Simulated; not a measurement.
# As4Al2B4, r2SCAN: a self-consistent calculation at fixed positions

Program: an electronic-structure code (development build), plane waves with its own PAW datasets. The cell is a slab in vacuum. It was generated, and needn't be a real material.

## Input

Lengths are in Å, energies in eV and positions fractional. Keys for the starting density, mixing and convergence are left out.

```yaml
crystal:
  lattice:
    - [3.06764, 0.0, 0.0]
    - [-0.089095, -7.547998, 0.0]
    - [0.0, 0.0, 20.96802431]
  atoms:
    - { symbol: As, position: [0.952758, 0.777867, 0.41252248] }
    - { symbol: As, position: [0.925093, 0.008227, 0.5207663] }
    - { symbol: As, position: [0.967061, 0.396963, 0.41479877] }
    - { symbol: As, position: [0.963996, 0.632263, 0.53451792] }
    - { symbol: Al, position: [0.407044, 0.049219, 0.40537916] }
    - { symbol: Al, position: [0.388052, 0.324371, 0.52056208] }
    - { symbol: B, position: [0.4889, 0.811101, 0.48248135] }
    - { symbol: B, position: [0.509332, 0.090301, 0.59462084] }
    - { symbol: B, position: [0.525775, 0.549786, 0.43828993] }
    - { symbol: B, position: [0.441408, 0.824108, 0.55596356] }
kpoints:
  mp_grid: { grid: [6, 3, 1], shift: [0.5, 0.0, 0.0] }
magnetization:
  spin_polarized: false
scf:
  occupations: { method: fermi_dirac, width: 0.0669 }
  lower_state_search: "off"
hamiltonian:
  pseudopotentials: { kind: paw }
  xc: r2scan
efield:
  axis: 3
  dipole_correction: true
  amplitude: 0.136
basis:
  ecutwfc: 500
```

## Result

- Free energy: -21152.3004 eV per cell, -2115.2300 eV per atom (its zero depends on the PAW datasets)
- Energy extrapolated to zero smearing: -21152.2637 eV per cell
- Valence electrons: 78
- k-points at the start of the run: 9
- Spin: not polarised

Electrons near each atom are the smooth valence density's integral over a sphere (radii in Å: As 1.40, Al 1.40, B 1.15). The spheres may overlap, only waves up to 11 Å⁻¹ are summed, and the values aren't ionic charges.

| Atom | Electrons |
|---|---|
| As 1 | 14.49 |
| As 2 | 14.61 |
| As 3 | 14.51 |
| As 4 | 14.35 |
| Al 5 | 2.01 |
| Al 6 | 2.05 |
| B 7 | 3.49 |
| B 8 | 2.39 |
| B 9 | 3.11 |
| B 10 | 3.27 |

Long-wave Fourier components of the smooth valence density, as its integral over the cell times exp(-iG·r), in electrons:

| h k l | d, Å | Re | Im |
|---|---|---|---|
| 0 0 1 | 20.968 | -70.8 | -10.2 |
| 0 0 2 | 10.484 | 51.8 | 15.6 |
| 0 1 0 | 7.548 | -1.13 | 16.2 |
| 0 1 1 | 7.102 | 1.68 | -9.88 |
| 0 1 -1 | 7.102 | -0.69 | -20.5 |
| 0 0 3 | 6.989 | -27.7 | -13.7 |
| 0 1 2 | 6.126 | -0.05 | 3.32 |
| 0 1 -2 | 6.126 | 2.77 | 21.5 |
| 0 0 4 | 5.242 | 6.03 | 4.94 |
| 0 1 3 | 5.128 | -4.01 | 1.81 |
| 0 1 -3 | 5.128 | -4.36 | -18.7 |
| 0 1 4 | 4.306 | 9.71 | -4.47 |
| 0 1 -4 | 4.306 | 5.03 | 13.0 |
| 0 0 5 | 4.194 | 8.19 | 7.67 |

This state isn't known to be the ground state.
